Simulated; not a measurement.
# SrSnHB, a composed functional: a self-consistent calculation at fixed positions

Program: an electronic-structure code (development build), plane waves with its own PAW datasets. The cell is a known structure type with other elements put in, at an estimated volume. It was generated, and needn't be a real material.

## Input

Lengths are in Å, energies in eV and positions fractional. Keys for the starting density, mixing and convergence are left out.

```yaml
crystal:
  lattice:
    - [4.271799, 0.0, 0.0]
    - [-2.1359, 3.699491, 0.0]
    - [0.0, 0.0, 4.946745]
  atoms:
    - { symbol: Sr, position: [0.0, 0.0, 0.0] }
    - { symbol: Sn, position: [0.3333, 0.6667, 0.4521] }
    - { symbol: H, position: [0.6667, 0.3333, 0.9366] }
    - { symbol: B, position: [0.6667, 0.3333, 0.6006] }
kpoints:
  mp_grid: { grid: [5, 5, 4], shift: [0.0, 0.0, 0.0] }
magnetization:
  spin_polarized: false
scf:
  occupations: { method: tetrahedron }
  lower_state_search: "off"
hamiltonian:
  pseudopotentials: { kind: paw }
  xc: { exchange: rpbe, correlation: pbe }
basis:
  ecutwfc: 420
```

## Result

- Free energy: -9756.7097 eV per cell, -2439.1774 eV per atom (its zero depends on the PAW datasets)
- Valence electrons: 28
- k-points at the start of the run: 33
- Spin: not polarised

Electrons near each atom are the smooth valence density's integral over a sphere (radii in Å: Sr 1.40, Sn 1.40, H 0.66, B 1.15). The spheres may overlap, only waves up to 11 Å⁻¹ are summed, and the values aren't ionic charges.

| Atom | Electrons |
|---|---|
| Sr 1 | 8.05 |
| Sn 2 | 12.28 |
| H 3 | 0.64 |
| B 4 | 2.36 |

Long-wave Fourier components of the smooth valence density, as its integral over the cell times exp(-iG·r), in electrons:

| h k l | d, Å | Re | Im |
|---|---|---|---|
| 0 0 1 | 4.947 | -4.55 | -1.65 |
| 1 0 0 | 3.700 | -0.41 | -6.10 |
| 0 1 0 | 3.700 | -0.41 | 6.10 |
| 1 -1 0 | 3.700 | -0.42 | 6.10 |
| 1 0 1 | 2.963 | 5.58 | 7.02 |
| 1 0 -1 | 2.963 | 11.6 | 5.56 |
| 0 1 1 | 2.963 | 11.6 | -5.56 |
| 0 1 -1 | 2.963 | 5.58 | -7.02 |
| 1 -1 1 | 2.963 | 11.6 | -5.55 |
| 1 -1 -1 | 2.963 | 5.58 | -7.02 |
| 0 0 2 | 2.473 | 9.75 | 3.35 |
| 1 1 0 | 2.136 | 9.32 | 0.00 |
| 2 -1 0 | 2.136 | 9.32 | 0.00 |
| 1 -2 0 | 2.136 | 9.32 | 0.00 |

This state isn't known to be the ground state.
